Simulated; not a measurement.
# CdN2Br2, PBE with spin-orbit coupling: a self-consistent calculation at fixed positions

Program: an electronic-structure code (development build), plane waves with its own PAW datasets. The cell is a known structure type with other elements put in, then strained and with its atoms displaced. It was generated, and needn't be a real material.

## Input

Lengths are in Å, energies in eV and positions fractional. Keys for the starting density, mixing and convergence are left out.

```yaml
crystal:
  lattice:
    - [4.173322, 4.213719, -0.05156]
    - [4.178204, -4.218601, 0.008029]
    - [0.021766, 0.029795, -4.168698]
  atoms:
    - { symbol: Cd, position: [0.00057, 0.984486, 0.999163] }
    - { symbol: "N", position: [0.240673, 0.744757, 0.013849] }
    - { symbol: "N", position: [0.767173, 0.247739, 0.016788] }
    - { symbol: Br, position: [0.246948, 0.231813, 0.49482] }
    - { symbol: Br, position: [0.759119, 0.742688, 0.509572] }
kpoints:
  mp_grid: { grid: [3, 3, 4], shift: [0.0, 0.5, 0.5] }
magnetization:
  noncollinear: true
  spin_orbit: true
scf:
  occupations: { method: fermi_dirac }
hamiltonian:
  pseudopotentials: { kind: paw_fr }
  xc: pbe
basis:
  ecutwfc: 420
```

## Result

- Free energy: -14581.1137 eV per cell, -2916.2227 eV per atom (its zero depends on the PAW datasets)
- Energy extrapolated to zero smearing: -14580.8820 eV per cell
- Valence electrons: 44
- k-points at the start of the run: 18
- Spin: spinor wavefunctions, with every site's spin moment under 0.01 μB

Electrons near each atom are the smooth valence density's integral over a sphere (radii in Å: Cd 1.40, N 1.02, Br 1.40). The spheres may overlap, only waves up to 11 Å⁻¹ are summed, and the values aren't ionic charges.

| Atom | Electrons |
|---|---|
| Cd 1 | 18.87 |
| N 2 | 4.23 |
| N 3 | 4.20 |
| Br 4 | 5.83 |
| Br 5 | 5.85 |

Long-wave Fourier components of the smooth valence density, as its integral over the cell times exp(-iG·r), in electrons:

| h k l | d, Å | Re | Im |
|---|---|---|---|
| 0 1 0 | 5.937 | 17.8 | 1.75 |
| 1 0 0 | 5.930 | 18.8 | -0.09 |
| 1 -1 0 | 4.216 | 16.6 | -2.09 |
| 1 1 0 | 4.176 | 15.0 | 0.94 |
| 0 0 1 | 4.168 | 15.0 | -0.57 |
| 1 0 1 | 3.438 | 14.5 | -0.04 |
| 0 1 -1 | 3.416 | 14.4 | 1.33 |
| 0 1 1 | 3.407 | 13.6 | 1.46 |
| 1 0 -1 | 3.382 | 14.9 | -0.10 |
| 1 -1 1 | 2.985 | 1.57 | 0.26 |
| 0 2 0 | 2.969 | 1.42 | 1.42 |
| 1 1 1 | 2.966 | 25.0 | 0.95 |
| 2 0 0 | 2.965 | 1.68 | 0.42 |
| 1 -1 -1 | 2.943 | 1.57 | -1.25 |

A later search on this cell and these settings reached a state 523 meV per atom lower, so the state above isn't the ground state.
